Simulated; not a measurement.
# BaNd2NiB5, PBE +U: a self-consistent calculation at fixed positions

Program: an electronic-structure code (development build), plane waves with its own PAW datasets. The cell is a known structure type with other elements put in, at an estimated volume. It was generated, and needn't be a real material.

## Input

Lengths are in Å, energies in eV and positions fractional. Keys for the starting density, mixing and convergence are left out.

```yaml
crystal:
  lattice:
    - [0.0, 5.77086672, 0.0]
    - [3.72499147, 0.0, 0.0]
    - [1.86249574, 2.88543336, -5.6662864]
  atoms:
    - { symbol: Ba, position: [0.0, 0.0, 0.0], spin: 0.0 }
    - { symbol: Nd, position: [0.7023, 0.2023, 0.5954], spin: 2.1 }
    - { symbol: Nd, position: [0.2977, 0.7977, 0.4046], spin: 2.1 }
    - { symbol: Ni, position: [0.5, 0.5, 0.0], spin: 1.4 }
    - { symbol: B, position: [0.112, 0.356, 0.288], spin: 0.0 }
    - { symbol: B, position: [0.6, 0.356, 0.288], spin: 0.0 }
    - { symbol: B, position: [0.888, 0.644, 0.712], spin: 0.0 }
    - { symbol: B, position: [0.4, 0.644, 0.712], spin: 0.0 }
    - { symbol: B, position: [0.5, 0.0, 0.0], spin: 0.0 }
  symmetry: { detect: false, time_reversal: true }
kpoints:
  mp_grid: { grid: [4, 5, 3], shift: [0.0, 0.5, 0.0] }
magnetization:
  spin_polarized: true
scf:
  occupations: { method: fermi_dirac }
hamiltonian:
  pseudopotentials: { kind: paw }
  xc: pbe
  hubbard:
    projectors: all-electron-ortho-atomic
    sites:
      - { species: Nd, l: f, u_eff: 6.54 }
      - { species: Ni, l: d, u_eff: 6.0 }
basis:
  ecutwfc: 420
```

## Result

- Free energy: -27216.8598 eV per cell, -3024.0955 eV per atom (its zero depends on the PAW datasets)
- Energy extrapolated to zero smearing: -27216.7972 eV per cell
- Valence electrons: 71
- k-points at the start of the run: 31
- Spin: collinear
- Total spin moment of the cell: about 6.3 μB

Electrons near each atom are the smooth valence density's integral over a sphere (radii in Å: Ba 1.40, Nd 1.40, Ni 1.38, B 1.15). The spheres may overlap, only waves up to 11 Å⁻¹ are summed, and the values aren't ionic charges. The spin moments are the program's own, from other spheres that don't overlap.

| Atom | Electrons | Spin moment, μB |
|---|---|---|
| Ba 1 | 7.56 | 0.01 |
| Nd 2 | 12.22 | 2.80 |
| Nd 3 | 12.22 | 2.80 |
| Ni 4 | 18.80 | 0.02 |
| B 5 | 2.73 | 0.01 |
| B 6 | 2.73 | 0.02 |
| B 7 | 2.73 | 0.01 |
| B 8 | 2.73 | 0.02 |
| B 9 | 3.16 | 0.01 |

Long-wave Fourier components of the smooth valence density, as its integral over the cell times exp(-iG·r), in electrons:

| h k l | d, Å | Re | Im |
|---|---|---|---|
| 0 0 1 | 5.666 | 5.49 | 0.00 |
| 1 0 0 | 5.143 | -18.3 | 0.00 |
| 1 0 1 | 5.143 | -18.3 | 0.00 |
| 0 1 1 | 3.539 | -7.94 | 0.00 |
| 0 1 0 | 3.539 | -7.96 | 0.00 |
| 1 0 2 | 3.161 | -0.61 | 0.00 |
| 1 0 -1 | 3.161 | -0.61 | 0.00 |
| 1 1 1 | 3.130 | 2.51 | 0.00 |
| 1 -1 0 | 3.130 | 2.51 | 0.00 |
| 2 0 1 | 2.885 | 25.2 | 0.00 |
| 0 0 2 | 2.833 | 17.6 | 0.00 |
| 1 1 2 | 2.740 | 24.2 | 0.00 |
| 1 -1 -1 | 2.740 | 24.2 | 0.00 |
| 1 1 0 | 2.740 | 24.3 | 0.00 |

This state isn't known to be the ground state. An open f shell has many self-consistent states, and a run often ends in a higher one.
